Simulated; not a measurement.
# Ag8Mg8Sb8, PBE: a self-consistent calculation at fixed positions

Program: an electronic-structure code (development build), plane waves with its own PAW datasets. The cell is disordered. It was generated, and needn't be a real material.

## Input

Lengths are in Å, energies in eV and positions fractional. Keys for the starting density, mixing and convergence are left out.

```yaml
crystal:
  lattice:
    - [8.007184, 0.077567, -1.538093]
    - [2.181593, 9.807258, -0.567374]
    - [-1.282999, -0.044977, 8.945152]
  atoms:
    - { symbol: Ag, position: [0.806766, 0.99998, 0.604633] }
    - { symbol: Ag, position: [0.050928, 0.51921, 0.571528] }
    - { symbol: Ag, position: [0.824431, 0.140713, 0.317566] }
    - { symbol: Ag, position: [0.545843, 0.635293, 0.905345] }
    - { symbol: Ag, position: [0.648418, 0.305264, 0.008074] }
    - { symbol: Ag, position: [0.282997, 0.658645, 0.451146] }
    - { symbol: Ag, position: [0.485216, 0.442463, 0.266948] }
    - { symbol: Ag, position: [0.143064, 0.779145, 0.773745] }
    - { symbol: Mg, position: [0.261954, 0.490385, 0.922037] }
    - { symbol: Mg, position: [0.934629, 0.271598, 0.65401] }
    - { symbol: Mg, position: [0.430381, 0.949358, 0.933854] }
    - { symbol: Mg, position: [0.917303, 0.446381, 0.948863] }
    - { symbol: Mg, position: [0.684903, 0.556846, 0.6214] }
    - { symbol: Mg, position: [0.267279, 0.223556, 0.070222] }
    - { symbol: Mg, position: [0.117265, 0.740616, 0.102841] }
    - { symbol: Mg, position: [0.33631, 0.214571, 0.754547] }
    - { symbol: Sb, position: [0.797436, 0.54758, 0.234469] }
    - { symbol: Sb, position: [0.302395, 0.9522, 0.563854] }
    - { symbol: Sb, position: [0.188025, 0.215149, 0.377715] }
    - { symbol: Sb, position: [0.94639, 0.055337, 0.988216] }
    - { symbol: Sb, position: [0.895333, 0.825186, 0.328569] }
    - { symbol: Sb, position: [0.538636, 0.293864, 0.563873] }
    - { symbol: Sb, position: [0.764547, 0.819788, 0.840011] }
    - { symbol: Sb, position: [0.511108, 0.989947, 0.288499] }
kpoints:
  mp_grid: { grid: [3, 2, 2], shift: [0.5, 0.0, 0.0] }
magnetization:
  spin_polarized: false
scf:
  occupations: { method: fermi_dirac }
  lower_state_search: "off"
hamiltonian:
  pseudopotentials: { kind: paw }
  xc: pbe
basis:
  ecutwfc: 420
```

## Result

- Free energy: -127986.4783 eV per cell, -5332.7699 eV per atom (its zero depends on the PAW datasets)
- Energy extrapolated to zero smearing: -127986.2981 eV per cell
- Valence electrons: 352
- k-points at the start of the run: 8
- Spin: not polarised

Electrons near each atom are the smooth valence density's integral over a sphere (radii in Å: Ag 1.40, Mg 1.40, Sb 1.40). The spheres may overlap, only waves up to 11 Å⁻¹ are summed, and the values aren't ionic charges.

| Atom | Electrons |
|---|---|
| Ag 1 | 17.89 |
| Ag 2 | 17.89 |
| Ag 3 | 17.87 |
| Ag 4 | 17.92 |
| Ag 5 | 17.89 |
| Ag 6 | 17.89 |
| Ag 7 | 17.89 |
| Ag 8 | 17.87 |
| Mg 9 | 8.80 |
| Mg 10 | 8.77 |
| Mg 11 | 8.76 |
| Mg 12 | 8.79 |
| Mg 13 | 8.74 |
| Mg 14 | 8.80 |
| Mg 15 | 8.72 |
| Mg 16 | 8.86 |
| Sb 17 | 12.94 |
| Sb 18 | 12.92 |
| Sb 19 | 12.96 |
| Sb 20 | 12.90 |
| Sb 21 | 12.94 |
| Sb 22 | 12.98 |
| Sb 23 | 13.00 |
| Sb 24 | 12.96 |

Long-wave Fourier components of the smooth valence density, as the integral over the cell of the density times exp(-iG·r), in electrons:

| h k l | d, Å | Re | Im |
|---|---|---|---|
| 0 1 0 | 9.785 | -7.69 | -2.17 |
| 0 0 1 | 8.541 | -14.2 | 5.61 |
| 1 0 0 | 7.527 | 0.80 | 11.7 |
| 1 0 -1 | 6.810 | -26.2 | 5.26 |
| 1 1 0 | 6.705 | 31.0 | 25.7 |
| 0 1 -1 | 6.489 | 14.7 | 0.11 |
| 0 1 1 | 6.382 | -33.7 | 4.29 |
| 1 1 -1 | 6.232 | -0.47 | -11.5 |
| 1 -1 0 | 5.427 | 0.55 | -7.78 |
| 1 -1 -1 | 5.112 | 24.0 | -2.62 |
| 1 0 1 | 4.929 | -3.73 | 23.5 |
| 0 2 0 | 4.893 | 5.77 | -8.93 |
| 1 1 1 | 4.655 | 10.8 | -24.6 |
| 1 2 0 | 4.578 | -15.1 | 15.6 |

This state isn't known to be the ground state.
